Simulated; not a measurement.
# Sb8Pd8Si, a composed functional: a self-consistent calculation at fixed positions

Program: an electronic-structure code (development build), plane waves with its own PAW datasets. The cell is a crystal's, with a point defect. It was generated, and needn't be a real material.

## Input

Lengths are in Å, energies in eV and positions fractional. Keys for the starting density, mixing and convergence are left out.

```yaml
crystal:
  lattice:
    - [4.195042, 7.229657, 0.000813]
    - [-4.163052, 7.211187, 0.043194]
    - [-0.028953, 0.017357, 5.687098]
  atoms:
    - { symbol: Sb, position: [0.158882, 0.173331, 0.263746] }
    - { symbol: Sb, position: [0.171406, 0.668275, 0.256385] }
    - { symbol: Sb, position: [0.673735, 0.151201, 0.251246] }
    - { symbol: Sb, position: [0.651604, 0.648107, 0.267722] }
    - { symbol: Sb, position: [0.327841, 0.327059, 0.747345] }
    - { symbol: Sb, position: [0.316233, 0.850124, 0.77452] }
    - { symbol: Sb, position: [0.853503, 0.327742, 0.732582] }
    - { symbol: Sb, position: [0.837563, 0.83023, 0.741157] }
    - { symbol: Pd, position: [0.000612, 0.994665, 0.004063] }
    - { symbol: Pd, position: [0.978942, 0.526733, 0.010989] }
    - { symbol: Pd, position: [0.48818, 0.010854, 0.979595] }
    - { symbol: Pd, position: [0.529076, 0.484183, 0.013889] }
    - { symbol: Pd, position: [0.98925, 0.995578, 0.518941] }
    - { symbol: Pd, position: [0.999375, 0.505768, 0.491285] }
    - { symbol: Pd, position: [0.492214, 0.998058, 0.510105] }
    - { symbol: Pd, position: [0.496823, 0.523857, 0.503282] }
    - { symbol: Si, position: [0.651056, 0.234511, 0.746661] }
kpoints:
  mp_grid: { grid: [3, 3, 3], shift: [0.5, 0.5, 0.5] }
magnetization:
  spin_polarized: false
scf:
  occupations: { method: gaussian, width: 0.031 }
  lower_state_search: "off"
hamiltonian:
  pseudopotentials: { kind: paw }
  xc: { exchange: slater, correlation: pbe }
basis:
  ecutwfc: 420
```

## Result

- Free energy: -105165.5479 eV per cell, -6186.2087 eV per atom (its zero depends on the PAW datasets)
- Energy extrapolated to zero smearing: -105165.5451 eV per cell
- Valence electrons: 268
- k-points at the start of the run: 14
- Spin: not polarised

Electrons near each atom are the smooth valence density's integral over a sphere (radii in Å: Sb 1.40, Pd 1.40, Si 1.40). The spheres may overlap, only waves up to 11 Å⁻¹ are summed, and the values aren't ionic charges.

| Atom | Electrons |
|---|---|
| Sb 1 | 13.00 |
| Sb 2 | 13.04 |
| Sb 3 | 13.10 |
| Sb 4 | 13.19 |
| Sb 5 | 13.19 |
| Sb 6 | 13.07 |
| Sb 7 | 13.37 |
| Sb 8 | 13.13 |
| Pd 9 | 17.40 |
| Pd 10 | 17.29 |
| Pd 11 | 17.35 |
| Pd 12 | 17.48 |
| Pd 13 | 17.45 |
| Pd 14 | 17.39 |
| Pd 15 | 17.34 |
| Pd 16 | 17.51 |
| Si 17 | 3.99 |

Long-wave Fourier components of the smooth valence density, as its integral over the cell times exp(-iG·r), in electrons:

| h k l | d, Å | Re | Im |
|---|---|---|---|
| 1 0 0 | 7.248 | 1.39 | 4.28 |
| 1 1 0 | 7.220 | 2.78 | -1.53 |
| 0 1 0 | 7.220 | 2.02 | -0.32 |
| 0 0 1 | 5.687 | -3.53 | 4.12 |
| 0 1 1 | 4.493 | 5.00 | 8.02 |
| 1 0 -1 | 4.487 | -1.28 | 0.94 |
| 1 1 1 | 4.481 | -0.11 | -1.67 |
| 1 0 1 | 4.462 | -1.18 | 0.12 |
| 1 1 -1 | 4.454 | 3.26 | 3.79 |
| 0 1 -1 | 4.442 | -0.97 | -10.2 |
| 2 1 0 | 4.179 | -2.35 | 10.0 |
| 1 -1 0 | 4.179 | -1.29 | -8.50 |
| 1 2 0 | 4.163 | 0.80 | 7.61 |
| 2 0 0 | 3.624 | 64.7 | 1.94 |

This state isn't known to be the ground state.
